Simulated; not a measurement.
# Zr2Ge2Te8, PBE: a self-consistent calculation at fixed positions

Program: an electronic-structure code (development build), plane waves with its own PAW datasets. The cell is a known structure type with other elements put in, then strained and with its atoms displaced. It was generated, and needn't be a real material.

## Input

Lengths are in Å, energies in eV and positions fractional. Keys for the starting density, mixing and convergence are left out.

```yaml
crystal:
  lattice:
    - [3.94974, 0.039367, 3.6e-05]
    - [1.895963, -7.999767, -0.00481]
    - [-9.9e-05, -0.006642, -10.862751]
  atoms:
    - { symbol: Zr, position: [0.653783, 0.684836, 0.772415] }
    - { symbol: Zr, position: [0.373262, 0.310515, 0.25684] }
    - { symbol: Ge, position: [0.224137, 0.559236, 0.484446] }
    - { symbol: Ge, position: [0.772912, 0.443075, 0.961429] }
    - { symbol: Te, position: [0.012605, 0.940551, 0.729346] }
    - { symbol: Te, position: [0.004226, 0.035363, 0.223342] }
    - { symbol: Te, position: [0.124881, 0.798374, 0.966429] }
    - { symbol: Te, position: [0.910473, 0.198448, 0.45589] }
    - { symbol: Te, position: [0.284699, 0.451137, 0.700789] }
    - { symbol: Te, position: [0.667657, 0.553627, 0.194901] }
    - { symbol: Te, position: [0.377021, 0.257384, 0.001152] }
    - { symbol: Te, position: [0.607987, 0.771422, 0.502385] }
kpoints:
  mp_grid: { grid: [5, 3, 2], shift: [0.5, 0.5, 0.0] }
magnetization:
  spin_polarized: false
scf:
  occupations: { method: fermi_dirac }
  lower_state_search: "off"
hamiltonian:
  pseudopotentials: { kind: paw }
  xc: pbe
basis:
  ecutwfc: 420
```

## Result

- Free energy: -72801.7464 eV per cell, -6066.8122 eV per atom (its zero depends on the PAW datasets)
- Energy extrapolated to zero smearing: -72801.7222 eV per cell
- Valence electrons: 180
- k-points at the start of the run: 16
- Spin: not polarised

Electrons near each atom are the smooth valence density's integral over a sphere (radii in Å: Zr 1.40, Ge 1.40, Te 1.40). The spheres may overlap, only waves up to 11 Å⁻¹ are summed, and the values aren't ionic charges.

| Atom | Electrons |
|---|---|
| Zr 1 | 10.10 |
| Zr 2 | 10.08 |
| Ge 3 | 12.96 |
| Ge 4 | 13.06 |
| Te 5 | 14.13 |
| Te 6 | 14.09 |
| Te 7 | 14.07 |
| Te 8 | 14.06 |
| Te 9 | 14.30 |
| Te 10 | 14.25 |
| Te 11 | 14.32 |
| Te 12 | 14.20 |

Long-wave Fourier components of the smooth valence density, as its integral over the cell times exp(-iG·r), in electrons:

| h k l | d, Å | Re | Im |
|---|---|---|---|
| 0 0 1 | 10.863 | 2.10 | 1.22 |
| 0 1 0 | 8.018 | -22.2 | 2.57 |
| 0 1 1 | 6.455 | -26.0 | -10.6 |
| 0 1 -1 | 6.447 | 20.6 | -4.47 |
| 0 0 2 | 5.431 | 7.84 | -0.59 |
| 0 1 2 | 4.499 | -8.09 | 2.24 |
| 0 1 -2 | 4.494 | -11.6 | -2.83 |
| 0 2 0 | 4.009 | 1.65 | 5.46 |
| 1 0 0 | 3.852 | 8.62 | -4.27 |
| 1 1 0 | 3.817 | 23.0 | -0.07 |
| 0 2 1 | 3.763 | -20.3 | 18.3 |
| 0 2 -1 | 3.760 | 19.5 | 17.1 |
| 1 0 -1 | 3.631 | -10.1 | -2.29 |
| 1 0 1 | 3.631 | 6.21 | 3.84 |

This state isn't known to be the ground state.
